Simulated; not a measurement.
# BeY, r2SCAN: a self-consistent calculation at fixed positions

Program: an electronic-structure code (development build), plane waves with its own PAW datasets. The cell is a known structure type with other elements put in, then strained and with its atoms displaced. It was generated, and needn't be a real material.

## Input

Lengths are in Å, energies in eV and positions fractional. Keys for the starting density, mixing and convergence are left out.

```yaml
crystal:
  lattice:
    - [3.297462, 0.038025, 0.045211]
    - [0.038025, 3.339297, 0.018053]
    - [0.045211, 0.018053, 3.418229]
  atoms:
    - { symbol: Be, position: [0.992768, 0.950311, 0.986152] }
    - { symbol: "Y", position: [0.481859, 0.482137, 0.497299] }
kpoints:
  mp_grid: { grid: [6, 5, 5], shift: [0.0, 0.0, 0.0] }
magnetization:
  spin_polarized: false
scf:
  occupations: { method: methfessel_paxton, width: 0.0277 }
  lower_state_search: "off"
hamiltonian:
  pseudopotentials: { kind: paw }
  xc: r2scan
basis:
  ecutwfc: 500
```

## Result

- Free energy: -3952.8385 eV per cell, -1976.4192 eV per atom (its zero depends on the PAW datasets)
- Energy extrapolated to zero smearing: -3952.8386 eV per cell
- Valence electrons: 13
- k-points at the start of the run: 76
- Spin: not polarised

Electrons near each atom are the smooth valence density's integral over a sphere (radii in Å: Be 1.31, Y 1.40). The spheres may overlap, only waves up to 11 Å⁻¹ are summed, and the values aren't ionic charges.

| Atom | Electrons |
|---|---|
| Be 1 | 1.73 |
| Y 2 | 8.96 |

Long-wave Fourier components of the smooth valence density, as its integral over the cell times exp(-iG·r), in electrons:

| h k l | d, Å | Re | Im |
|---|---|---|---|
| 0 0 1 | 3.417 | -5.21 | -0.03 |
| 0 1 0 | 3.338 | -5.09 | -0.40 |
| 1 0 0 | 3.296 | -5.00 | -0.63 |
| 1 0 1 | 2.405 | 4.05 | 0.53 |
| 0 1 1 | 2.400 | 3.99 | 0.59 |
| 0 1 -1 | 2.376 | 3.95 | 0.41 |
| 1 1 0 | 2.373 | 3.93 | 0.94 |
| 1 0 -1 | 2.341 | 3.89 | 0.35 |
| 1 -1 0 | 2.319 | 3.87 | -0.05 |
| 1 1 1 | 1.974 | -2.84 | -0.71 |
| 1 -1 1 | 1.930 | -2.80 | -0.04 |
| 1 1 -1 | 1.925 | -2.71 | -0.58 |
| 1 -1 -1 | 1.909 | -2.73 | 0.06 |
| 0 0 2 | 1.709 | 1.90 | 0.06 |

This state isn't known to be the ground state.
